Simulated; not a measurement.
# C8Sc6Ir2, LDA: a self-consistent calculation at fixed positions

Program: an electronic-structure code (development build), plane waves with its own PAW datasets. The cell is a slab in vacuum. It was generated, and needn't be a real material.

## Input

Lengths are in Å, energies in eV and positions fractional. Keys for the starting density, mixing and convergence are left out.

```yaml
crystal:
  lattice:
    - [6.821247, 0.0, 0.0]
    - [2.140065, -5.21546, 0.0]
    - [0.0, 0.0, 17.997011]
  atoms:
    - { symbol: C, position: [0.266418, 0.315677, 0.024133] }
    - { symbol: C, position: [0.2764, 0.506728, 0.071486] }
    - { symbol: C, position: [0.751179, 0.797451, 0.071083] }
    - { symbol: C, position: [0.751161, 0.577412, 0.018062] }
    - { symbol: C, position: [0.73201, 0.230511, 0.179796] }
    - { symbol: C, position: [0.758881, 0.388241, 0.230545] }
    - { symbol: C, position: [0.275514, 0.124307, 0.23034] }
    - { symbol: C, position: [0.291814, 0.928003, 0.175652] }
    - { symbol: Sc, position: [0.61697, 0.221897, 0.03921] }
    - { symbol: Sc, position: [0.388494, 0.849526, 0.049041] }
    - { symbol: Sc, position: [0.374992, 0.488483, 0.199484] }
    - { symbol: Sc, position: [0.630831, 0.872526, 0.19539] }
    - { symbol: Sc, position: [0.005569, 0.042381, 0.281685] }
    - { symbol: Sc, position: [0.018025, 0.29754, 0.118866] }
    - { symbol: Ir, position: [0.029635, 0.499291, 0.278961], spin: 1.0 }
    - { symbol: Ir, position: [0.996801, 0.843447, 0.134929], spin: 1.0 }
kpoints:
  mp_grid: { grid: [3, 4, 1], shift: [0.5, 0.5, 0.0] }
magnetization:
  spin_polarized: true
scf:
  occupations: { method: fermi_dirac }
hamiltonian:
  pseudopotentials: { kind: paw }
  xc: lda
basis:
  ecutwfc: 420
```

## Result

- Free energy: -37800.2565 eV per cell, -2362.5160 eV per atom (its zero depends on the PAW datasets)
- Energy extrapolated to zero smearing: -37800.1000 eV per cell
- Valence electrons: 132
- k-points at the start of the run: 6
- Spin: collinear, with every site's spin moment under 0.01 μB

Electrons near each atom are the smooth valence density's integral over a sphere (radii in Å: C 1.06, Sc 1.40, Ir 1.40). The spheres may overlap, only waves up to 11 Å⁻¹ are summed, and the values aren't ionic charges.

| Atom | Electrons |
|---|---|
| C 1 | 3.94 |
| C 2 | 4.03 |
| C 3 | 3.87 |
| C 4 | 3.58 |
| C 5 | 4.19 |
| C 6 | 4.13 |
| C 7 | 3.95 |
| C 8 | 4.04 |
| Sc 9 | 9.65 |
| Sc 10 | 9.65 |
| Sc 11 | 9.73 |
| Sc 12 | 9.77 |
| Sc 13 | 9.71 |
| Sc 14 | 9.71 |
| Ir 15 | 15.80 |
| Ir 16 | 16.08 |

Long-wave Fourier components of the smooth valence density, as its integral over the cell times exp(-iG·r), in electrons:

| h k l | d, Å | Re | Im |
|---|---|---|---|
| 0 0 1 | 17.997 | 60.9 | -92.5 |
| 0 0 2 | 8.998 | -24.3 | -55.2 |
| 1 0 0 | 6.311 | 18.6 | -3.25 |
| 0 0 3 | 5.999 | -9.57 | -0.41 |
| 1 0 1 | 5.955 | -10.4 | -22.1 |
| 1 0 -1 | 5.955 | -3.16 | 23.3 |
| 0 1 0 | 5.215 | -0.17 | 0.59 |
| 1 0 2 | 5.167 | -23.2 | 4.88 |
| 1 0 -2 | 5.167 | -23.2 | 1.40 |
| 1 1 0 | 5.076 | -3.35 | 5.04 |
| 0 1 1 | 5.009 | 6.03 | 3.34 |
| 0 1 -1 | 5.009 | 3.71 | 1.67 |
| 1 1 1 | 4.886 | 5.99 | 6.17 |
| 1 1 -1 | 4.886 | -1.96 | 1.11 |

This state isn't known to be the ground state.
